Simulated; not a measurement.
# In3Sb4, a composed functional: a self-consistent calculation at fixed positions

Program: an electronic-structure code (development build), plane waves with its own PAW datasets. The cell is a crystal's, with a point defect. It was generated, and needn't be a real material.

## Input

Lengths are in Å, energies in eV and positions fractional. Keys for the starting density, mixing and convergence are left out.

```yaml
crystal:
  lattice:
    - [5.546665, 2.90154, 0.032434]
    - [0.004726, 5.828053, 2.999905]
    - [0.018441, 0.032643, 5.937654]
  atoms:
    - { symbol: In, position: [0.005131, 0.00376, 0.487157] }
    - { symbol: In, position: [0.99495, 0.478712, 0.26534] }
    - { symbol: In, position: [0.006613, 0.485251, 0.744316] }
    - { symbol: Sb, position: [0.496241, 0.261985, 0.99094] }
    - { symbol: Sb, position: [0.529196, 0.254363, 0.511503] }
    - { symbol: Sb, position: [0.519745, 0.741706, 0.239426] }
    - { symbol: Sb, position: [0.500257, 0.747138, 0.748256] }
kpoints:
  mp_grid: { grid: [3, 4, 4], shift: [0.0, 0.0, 0.0] }
magnetization:
  spin_polarized: false
scf:
  occupations: { method: cold, width: 0.0121 }
  lower_state_search: "off"
hamiltonian:
  pseudopotentials: { kind: paw }
  xc:
    exchange: { pbe: { weight: 1.0, kappa: 0.554, mu: 0.2645 } }
    correlation: pbesol
basis:
  ecutwfc: 420
```

## Result

- Free energy: -42988.4347 eV per cell, -6141.2050 eV per atom (its zero depends on the PAW datasets)
- Energy extrapolated to zero smearing: -42988.4347 eV per cell
- Valence electrons: 99
- k-points at the start of the run: 26
- Spin: not polarised

Electrons near each atom are the smooth valence density's integral over a sphere (radii in Å: In 1.40, Sb 1.40). The spheres may overlap, only waves up to 11 Å⁻¹ are summed, and the values aren't ionic charges.

| Atom | Electrons |
|---|---|
| In 1 | 11.53 |
| In 2 | 11.58 |
| In 3 | 11.52 |
| Sb 4 | 13.18 |
| Sb 5 | 13.21 |
| Sb 6 | 13.22 |
| Sb 7 | 13.21 |

Long-wave Fourier components of the smooth valence density, as its integral over the cell times exp(-iG·r), in electrons:

| h k l | d, Å | Re | Im |
|---|---|---|---|
| 1 0 0 | 5.549 | -17.4 | 3.10 |
| 0 1 1 | 5.159 | -8.62 | 0.49 |
| 0 1 0 | 5.152 | -12.5 | -2.61 |
| 1 1 0 | 5.145 | -7.85 | -3.12 |
| 0 0 1 | 5.129 | -11.1 | 0.79 |
| 1 1 1 | 4.324 | -12.7 | 0.59 |
| 1 0 -1 | 4.277 | -13.6 | 0.36 |
| 1 0 1 | 3.404 | -8.49 | -3.66 |
| 1 -1 -1 | 3.398 | -5.43 | 2.66 |
| 1 2 1 | 3.227 | -7.33 | 2.23 |
| 1 1 -1 | 3.193 | -6.23 | 0.04 |
| 1 -1 0 | 3.123 | -6.45 | 1.82 |
| 2 1 0 | 3.118 | -9.84 | -1.78 |
| 0 2 1 | 2.982 | -8.91 | -0.69 |

This state isn't known to be the ground state.
